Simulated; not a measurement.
# In2F6, a composed functional: a self-consistent calculation at fixed positions

Program: an electronic-structure code (development build), plane waves with its own PAW datasets. The cell is a known structure type with other elements put in, at an estimated volume. It was generated, and needn't be a real material.

## Input

Lengths are in Å, energies in eV and positions fractional. Keys for the starting density, mixing and convergence are left out.

```yaml
crystal:
  lattice:
    - [2.443705, 3.682836, 0.0]
    - [2.443705, -3.682836, 0.0]
    - [0.0, 0.0, -7.168201]
  atoms:
    - { symbol: In, position: [0.2138, 0.7862, 0.75] }
    - { symbol: In, position: [0.7862, 0.2138, 0.25] }
    - { symbol: F, position: [0.6004, 0.7056, 0.75] }
    - { symbol: F, position: [0.7056, 0.6004, 0.25] }
    - { symbol: F, position: [0.0338, 0.4458, 0.9315] }
    - { symbol: F, position: [0.0338, 0.4458, 0.5685] }
    - { symbol: F, position: [0.4458, 0.0338, 0.0685] }
    - { symbol: F, position: [0.4458, 0.0338, 0.4315] }
kpoints:
  mp_grid: { grid: [5, 5, 3], shift: [0.0, 0.0, 0.5] }
magnetization:
  spin_polarized: false
scf:
  occupations: { method: gaussian, width: 0.042 }
  lower_state_search: "off"
hamiltonian:
  pseudopotentials: { kind: paw }
  xc: { exchange: r2scan, correlation: pbe }
basis:
  ecutwfc: 500
```

## Result

- Free energy: -16081.7504 eV per cell, -2010.2188 eV per atom (its zero depends on the PAW datasets)
- Energy extrapolated to zero smearing: -16081.7504 eV per cell
- Valence electrons: 68
- k-points at the start of the run: 18
- Spin: not polarised

Electrons near each atom are the smooth valence density's integral over a sphere (radii in Å: In 1.40, F 0.96). The spheres may overlap, only waves up to 11 Å⁻¹ are summed, and the values aren't ionic charges.

| Atom | Electrons |
|---|---|
| In 1 | 11.77 |
| In 2 | 11.77 |
| F 3 | 6.79 |
| F 4 | 6.79 |
| F 5 | 6.78 |
| F 6 | 6.78 |
| F 7 | 6.78 |
| F 8 | 6.78 |

Long-wave Fourier components of the smooth valence density, as its integral over the cell times exp(-iG·r), in electrons:

| h k l | d, Å | Re | Im |
|---|---|---|---|
| 0 1 0 | 4.072 | -2.44 | 2.99 |
| 1 0 0 | 4.072 | -2.44 | 2.99 |
| 1 -1 0 | 3.683 | -26.6 | 0.00 |
| 0 0 2 | 3.584 | -13.0 | 0.00 |
| 0 1 1 | 3.541 | -17.9 | -6.47 |
| 0 1 -1 | 3.541 | 17.9 | 6.47 |
| 1 0 1 | 3.541 | 17.9 | 6.47 |
| 1 0 -1 | 3.541 | -17.9 | -6.47 |
| 1 -1 1 | 3.276 | -5.38 | 0.00 |
| 1 -1 -1 | 3.276 | 5.38 | 0.00 |
| 0 1 2 | 2.691 | 2.72 | -11.8 |
| 0 1 -2 | 2.691 | 2.72 | -11.8 |
| 1 0 2 | 2.691 | 2.72 | -11.8 |
| 1 0 -2 | 2.691 | 2.72 | -11.8 |

This state isn't known to be the ground state.
